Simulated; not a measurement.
# Cs2AgAuCl6, a composed functional: a self-consistent calculation at fixed positions

Program: an electronic-structure code (development build), plane waves with its own PAW datasets. The cell is disordered. It was generated, and needn't be a real material.

## Input

Lengths are in Å, energies in eV and positions fractional. Keys for the starting density, mixing and convergence are left out.

```yaml
crystal:
  lattice:
    - [6.62184, 0.342375, -0.997132]
    - [0.600603, 7.384785, -0.913074]
    - [-0.761289, 0.078071, 6.598426]
  atoms:
    - { symbol: Cs, position: [0.754033, 0.674609, 0.276604] }
    - { symbol: Cs, position: [0.266919, 0.306166, 0.093956] }
    - { symbol: Ag, position: [0.834657, 0.162678, 0.271233] }
    - { symbol: Au, position: [0.756916, 0.451149, 0.745829] }
    - { symbol: Cl, position: [0.233943, 0.769218, 0.256738] }
    - { symbol: Cl, position: [0.504083, 0.940522, 0.828541] }
    - { symbol: Cl, position: [0.154403, 0.977386, 0.562282] }
    - { symbol: Cl, position: [0.375887, 0.629896, 0.788579] }
    - { symbol: Cl, position: [0.105912, 0.880765, 0.895847] }
    - { symbol: Cl, position: [0.704714, 0.07198, 0.615384] }
kpoints:
  mp_grid: { grid: [3, 3, 3], shift: [0.0, 0.5, 0.5] }
magnetization:
  spin_polarized: false
scf:
  occupations: { method: fermi_dirac, width: 0.0581 }
  lower_state_search: "off"
hamiltonian:
  pseudopotentials: { kind: paw }
  xc: { exchange: { slater: 0.67, rpw86: 0.33 }, correlation: pbe }
basis:
  ecutwfc: 420
```

## Result

- Free energy: -37767.2474 eV per cell, -3776.7247 eV per atom (its zero depends on the PAW datasets)
- Energy extrapolated to zero smearing: -37767.2159 eV per cell
- Valence electrons: 98
- k-points at the start of the run: 14
- Spin: not polarised

Electrons near each atom are the smooth valence density's integral over a sphere (radii in Å: Cs 1.40, Ag 1.40, Au 1.40, Cl 1.28). The spheres may overlap, only waves up to 11 Å⁻¹ are summed, and the values aren't ionic charges.

| Atom | Electrons |
|---|---|
| Cs 1 | 6.65 |
| Cs 2 | 6.64 |
| Ag 3 | 17.77 |
| Au 4 | 17.55 |
| Cl 5 | 6.07 |
| Cl 6 | 6.07 |
| Cl 7 | 6.07 |
| Cl 8 | 6.06 |
| Cl 9 | 6.02 |
| Cl 10 | 6.01 |

Long-wave Fourier components of the smooth valence density, as the integral over the cell of the density times exp(-iG·r), in electrons:

| h k l | d, Å | Re | Im |
|---|---|---|---|
| 0 1 0 | 7.356 | 5.50 | -5.07 |
| 1 0 0 | 6.426 | 5.54 | 18.8 |
| 0 0 1 | 6.391 | 0.51 | 4.70 |
| 1 0 -1 | 5.222 | -2.47 | 2.50 |
| 1 1 0 | 5.162 | 25.9 | -15.3 |
| 0 1 -1 | 5.040 | 1.91 | 14.2 |
| 1 1 -1 | 4.643 | -20.0 | 5.41 |
| 0 1 1 | 4.635 | -13.5 | -9.36 |
| 1 -1 0 | 4.571 | -13.0 | -1.52 |
| 1 0 1 | 4.058 | -4.12 | -21.7 |
| 1 -1 -1 | 3.956 | -16.4 | 4.07 |
| 0 2 0 | 3.678 | 4.93 | -3.97 |
| 1 1 1 | 3.589 | 6.60 | -3.13 |
| 1 -1 1 | 3.518 | 21.6 | -4.06 |

This state isn't known to be the ground state.
